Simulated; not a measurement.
# Cl10Pa2, a composed functional: a self-consistent calculation at fixed positions

Program: an electronic-structure code (development build), plane waves with its own PAW datasets. The cell is a known structure type with other elements put in, at an estimated volume, with no exact symmetry. It was generated, and needn't be a real material.

## Input

Lengths are in Å, energies in eV and positions fractional. Keys for the starting density, mixing and convergence are left out.

```yaml
crystal:
  lattice:
    - [3.84717996, 5.7128812, -0.05366998]
    - [4.05536242, -5.85906674, 0.01854458]
    - [2.23678039, 0.01056122, -7.94976032]
  atoms:
    - { symbol: Cl, position: [0.272897, 0.709989, 0.745874] }
    - { symbol: Cl, position: [0.698293, 0.269621, 0.263289] }
    - { symbol: Cl, position: [0.397937, 0.270616, 0.657073] }
    - { symbol: Cl, position: [0.737223, 0.601509, 0.842914] }
    - { symbol: Cl, position: [0.632691, 0.761433, 0.336555] }
    - { symbol: Cl, position: [0.247413, 0.367549, 0.169024] }
    - { symbol: Cl, position: [0.109227, 0.867583, 0.439501] }
    - { symbol: Cl, position: [0.146571, 0.868867, 0.048488] }
    - { symbol: Cl, position: [0.900158, 0.154812, 0.560599] }
    - { symbol: Cl, position: [0.879649, 0.111489, 0.922166] }
    - { symbol: Pa, position: [0.059619, 0.949813, 0.743889] }
    - { symbol: Pa, position: [0.928408, 0.089854, 0.252676] }
kpoints:
  mp_grid: { grid: [3, 3, 3], shift: [0.0, 0.0, 0.5] }
magnetization:
  spin_polarized: false
scf:
  occupations: { method: gaussian, width: 0.0498 }
  lower_state_search: "off"
hamiltonian:
  pseudopotentials: { kind: paw }
  xc: { exchange: { rpw86: 0.58, slater: 0.42 }, correlation: pbe }
basis:
  ecutwfc: 420
```

## Result

- Free energy: -37689.5455 eV per cell, -3140.7955 eV per atom (its zero depends on the PAW datasets)
- Energy extrapolated to zero smearing: -37689.5455 eV per cell
- Valence electrons: 96
- k-points at the start of the run: 14
- Spin: not polarised

Electrons near each atom are the smooth valence density's integral over a sphere (radii in Å: Cl 1.28, Pa 1.40). The spheres may overlap, only waves up to 11 Å⁻¹ are summed, and the values aren't ionic charges.

| Atom | Electrons |
|---|---|
| Cl 1 | 6.17 |
| Cl 2 | 6.28 |
| Cl 3 | 6.20 |
| Cl 4 | 6.17 |
| Cl 5 | 6.25 |
| Cl 6 | 6.34 |
| Cl 7 | 6.23 |
| Cl 8 | 6.18 |
| Cl 9 | 6.30 |
| Cl 10 | 6.32 |
| Pa 11 | 9.78 |
| Pa 12 | 9.99 |

Long-wave Fourier components of the smooth valence density, as its integral over the cell times exp(-iG·r), in electrons:

| h k l | d, Å | Re | Im |
|---|---|---|---|
| 0 0 1 | 7.939 | -1.60 | 0.87 |
| 0 1 0 | 6.463 | 22.5 | -3.00 |
| 1 0 0 | 6.238 | 23.3 | 0.23 |
| 1 -1 0 | 5.783 | 17.4 | 1.26 |
| 0 1 1 | 5.684 | -13.4 | 0.92 |
| 1 0 1 | 5.577 | 12.1 | 0.37 |
| 1 -1 1 | 4.703 | 12.3 | 1.20 |
| 1 -1 -1 | 4.646 | -13.0 | -2.22 |
| 0 1 -1 | 4.533 | 5.13 | 2.15 |
| 1 0 -1 | 4.429 | -5.74 | -1.68 |
| 0 0 2 | 3.970 | -18.2 | 1.66 |
| 1 1 1 | 3.864 | 0.15 | 2.05 |
| 1 1 0 | 3.797 | 27.8 | -0.58 |
| 0 1 2 | 3.788 | -11.1 | 3.95 |

This state isn't known to be the ground state.
